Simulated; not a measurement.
# CoCl, a composed functional: a self-consistent calculation at fixed positions

Program: an electronic-structure code (development build), plane waves with its own PAW datasets. The cell is a known structure type with other elements put in, at an estimated volume. It was generated, and needn't be a real material.

## Input

Lengths are in Å, energies in eV and positions fractional. Keys for the starting density, mixing and convergence are left out.

```yaml
crystal:
  lattice:
    - [0.0, 2.69010413, 2.69010413]
    - [2.69010413, 0.0, 2.69010413]
    - [2.69010413, 2.69010413, 0.0]
  atoms:
    - { symbol: Co, position: [0.0, 0.0, 0.0] }
    - { symbol: Cl, position: [0.25, 0.25, 0.25] }
kpoints:
  mp_grid: { grid: [6, 6, 6], shift: [0.0, 0.0, 0.0] }
magnetization:
  spin_polarized: false
scf:
  occupations: { method: gaussian, width: 0.017 }
  lower_state_search: "off"
hamiltonian:
  pseudopotentials: { kind: paw }
  xc: { exchange: { pbe: 0.17, rpbe: 0.83 }, correlation: lda }
basis:
  ecutwfc: 420
```

## Result

- Free energy: -6259.5796 eV per cell, -3129.7898 eV per atom (its zero depends on the PAW datasets)
- Energy extrapolated to zero smearing: -6259.5786 eV per cell
- Valence electrons: 24
- k-points at the start of the run: 16
- Spin: not polarised

Electrons near each atom are the smooth valence density's integral over a sphere (radii in Å: Co 1.39, Cl 1.28). The spheres may overlap, only waves up to 11 Å⁻¹ are summed, and the values aren't ionic charges.

| Atom | Electrons |
|---|---|
| Co 1 | 16.52 |
| Cl 2 | 6.39 |

Long-wave Fourier components of the smooth valence density, as its integral over the cell times exp(-iG·r), in electrons:

| h k l | d, Å | Re | Im |
|---|---|---|---|
| 0 0 1 | 3.106 | 12.9 | -3.66 |
| 0 1 0 | 3.106 | 12.9 | -3.66 |
| 1 0 0 | 3.106 | 12.9 | -3.66 |
| 1 1 1 | 3.106 | 12.9 | 3.66 |
| 0 1 1 | 2.690 | 9.00 | 0.00 |
| 1 0 1 | 2.690 | 9.00 | 0.00 |
| 1 1 0 | 2.690 | 9.00 | 0.00 |
| 0 1 -1 | 1.902 | 10.4 | 0.00 |
| 1 0 -1 | 1.902 | 10.4 | 0.00 |
| 1 1 2 | 1.902 | 10.4 | 0.00 |
| 1 2 1 | 1.902 | 10.4 | 0.00 |
| 1 -1 0 | 1.902 | 10.4 | 0.00 |
| 2 1 1 | 1.902 | 10.4 | 0.00 |
| 0 1 2 | 1.622 | 7.89 | 0.47 |

This state isn't known to be the ground state.
